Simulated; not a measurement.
# Bi4Pb2CdS9, r2SCAN: a self-consistent calculation at fixed positions

Program: an electronic-structure code (development build), plane waves with its own PAW datasets. The cell is strained, with displaced atoms. It was generated, and needn't be a real material.

## Input

Lengths are in Å, energies in eV and positions fractional. Keys for the starting density, mixing and convergence are left out.

```yaml
crystal:
  lattice:
    - [-0.080172, 4.054692, -0.033723]
    - [6.403011, -2.158827, 0.062003]
    - [2.409732, 0.073589, -13.98011]
  atoms:
    - { symbol: Bi, position: [0.776271, 0.476411, 0.868606] }
    - { symbol: Bi, position: [0.202986, 0.455155, 0.126175] }
    - { symbol: Bi, position: [0.290021, 0.725786, 0.563681] }
    - { symbol: Bi, position: [0.614422, 0.325311, 0.426424] }
    - { symbol: Pb, position: [0.097633, 0.140624, 0.672509] }
    - { symbol: Pb, position: [0.021712, 0.862918, 0.306435] }
    - { symbol: Cd, position: [0.950719, 0.980071, 0.019299] }
    - { symbol: S, position: [0.666207, 0.271957, 0.044426] }
    - { symbol: S, position: [0.368874, 0.702678, 0.984392] }
    - { symbol: S, position: [0.174546, 0.207699, 0.842568] }
    - { symbol: S, position: [0.886731, 0.785961, 0.14984] }
    - { symbol: S, position: [0.049589, 0.031541, 0.499993] }
    - { symbol: S, position: [0.761528, 0.422909, 0.613868] }
    - { symbol: S, position: [0.322837, 0.596256, 0.387523] }
    - { symbol: S, position: [0.359809, 0.784856, 0.722691] }
    - { symbol: S, position: [0.546271, 0.1743, 0.253363] }
kpoints:
  mp_grid: { grid: [5, 3, 2], shift: [0.0, 0.0, 0.5] }
magnetization:
  spin_polarized: false
scf:
  occupations: { method: gaussian, width: 0.1774 }
  lower_state_search: "off"
hamiltonian:
  pseudopotentials: { kind: paw }
  xc: r2scan
basis:
  ecutwfc: 500
```

## Result

- Free energy: -89908.1500 eV per cell, -5619.2594 eV per atom (its zero depends on the PAW datasets)
- Energy extrapolated to zero smearing: -89908.1494 eV per cell
- Valence electrons: 162
- k-points at the start of the run: 15
- Spin: not polarised

Electrons near each atom are the smooth valence density's integral over a sphere (radii in Å: Bi 1.40, Pb 1.40, Cd 1.40, S 1.32). The spheres may overlap, only waves up to 11 Å⁻¹ are summed, and the values aren't ionic charges.

| Atom | Electrons |
|---|---|
| Bi 1 | 12.63 |
| Bi 2 | 12.82 |
| Bi 3 | 12.96 |
| Bi 4 | 12.80 |
| Pb 5 | 12.05 |
| Pb 6 | 12.20 |
| Cd 7 | 19.05 |
| S 8 | 5.46 |
| S 9 | 5.49 |
| S 10 | 5.40 |
| S 11 | 5.79 |
| S 12 | 5.47 |
| S 13 | 5.48 |
| S 14 | 5.49 |
| S 15 | 5.41 |
| S 16 | 5.38 |

Long-wave Fourier components of the smooth valence density, as its integral over the cell times exp(-iG·r), in electrons:

| h k l | d, Å | Re | Im |
|---|---|---|---|
| 0 0 1 | 13.995 | 4.35 | -4.52 |
| 0 0 2 | 6.998 | 19.7 | -8.96 |
| 0 1 0 | 6.274 | 1.00 | -2.02 |
| 0 1 1 | 6.109 | 8.04 | -4.28 |
| 0 1 -1 | 5.405 | -3.24 | 1.12 |
| 0 1 2 | 5.104 | 6.66 | -5.74 |
| 0 0 3 | 4.665 | 13.7 | -5.47 |
| 0 1 -2 | 4.333 | -2.75 | 9.86 |
| 0 1 3 | 4.076 | 17.7 | 7.04 |
| 1 -1 0 | 3.905 | 11.7 | -9.03 |
| 1 0 0 | 3.808 | 22.2 | -7.52 |
| 1 -1 -1 | 3.795 | 19.5 | 13.2 |
| 1 0 1 | 3.737 | 17.9 | 11.2 |
| 1 -1 1 | 3.728 | 10.9 | 5.91 |

This state isn't known to be the ground state.
